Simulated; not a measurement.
# WCl6, PBE: a self-consistent calculation at fixed positions

Program: an electronic-structure code (development build), plane waves with its own PAW datasets. The cell is strained, with displaced atoms. It was generated, and needn't be a real material.

## Input

Lengths are in Å, energies in eV and positions fractional. Keys for the starting density, mixing and convergence are left out.

```yaml
crystal:
  lattice:
    - [3.372984, 5.453184, 0.20917]
    - [-2.985066, 5.229219, 0.223251]
    - [-3.127232, 1.896421, 5.702057]
  atoms:
    - { symbol: W, position: [0.013614, 0.033536, 0.980528] }
    - { symbol: Cl, position: [0.339893, 0.903733, 0.222961] }
    - { symbol: Cl, position: [0.772754, 0.102033, 0.229946] }
    - { symbol: Cl, position: [0.075206, 0.579247, 0.228298] }
    - { symbol: Cl, position: [0.654324, 0.10694, 0.731689] }
    - { symbol: Cl, position: [0.256693, 0.851106, 0.783277] }
    - { symbol: Cl, position: [0.893998, 0.470361, 0.739751] }
kpoints:
  mp_grid: { grid: [4, 4, 3], shift: [0.5, 0.5, 0.0] }
magnetization:
  spin_polarized: false
scf:
  occupations: { method: fermi_dirac }
  lower_state_search: "off"
hamiltonian:
  pseudopotentials: { kind: paw }
  xc: pbe
basis:
  ecutwfc: 420
```

## Result

- Free energy: -16866.1555 eV per cell, -2409.4508 eV per atom (its zero depends on the PAW datasets)
- Energy extrapolated to zero smearing: -16866.1542 eV per cell
- Valence electrons: 56
- k-points at the start of the run: 24
- Spin: not polarised

Electrons near each atom are the smooth valence density's integral over a sphere (radii in Å: W 1.40, Cl 1.28). The spheres may overlap, only waves up to 11 Å⁻¹ are summed, and the values aren't ionic charges.

| Atom | Electrons |
|---|---|
| W 1 | 12.97 |
| Cl 2 | 6.25 |
| Cl 3 | 6.24 |
| Cl 4 | 6.34 |
| Cl 5 | 6.15 |
| Cl 6 | 6.24 |
| Cl 7 | 6.50 |

Long-wave Fourier components of the smooth valence density, as its integral over the cell times exp(-iG·r), in electrons:

| h k l | d, Å | Re | Im |
|---|---|---|---|
| 0 0 1 | 5.609 | 13.7 | 1.32 |
| 1 0 0 | 5.396 | 14.6 | -0.15 |
| 0 1 1 | 5.112 | 14.4 | -0.82 |
| 1 1 0 | 4.956 | 12.2 | -2.01 |
| 1 1 1 | 4.670 | 15.7 | -2.63 |
| 1 0 -1 | 4.605 | 14.1 | -2.48 |
| 0 1 0 | 4.382 | 15.4 | 0.06 |
| 1 0 1 | 3.428 | 5.25 | -2.84 |
| 0 1 2 | 3.371 | 2.44 | -1.36 |
| 2 1 0 | 3.194 | -4.83 | -2.74 |
| 1 1 -1 | 3.176 | 4.23 | -3.73 |
| 1 -1 -1 | 3.173 | 1.90 | 0.75 |
| 1 2 1 | 3.005 | -4.25 | -2.35 |
| 1 1 2 | 2.954 | 7.52 | 0.02 |

This state isn't known to be the ground state.
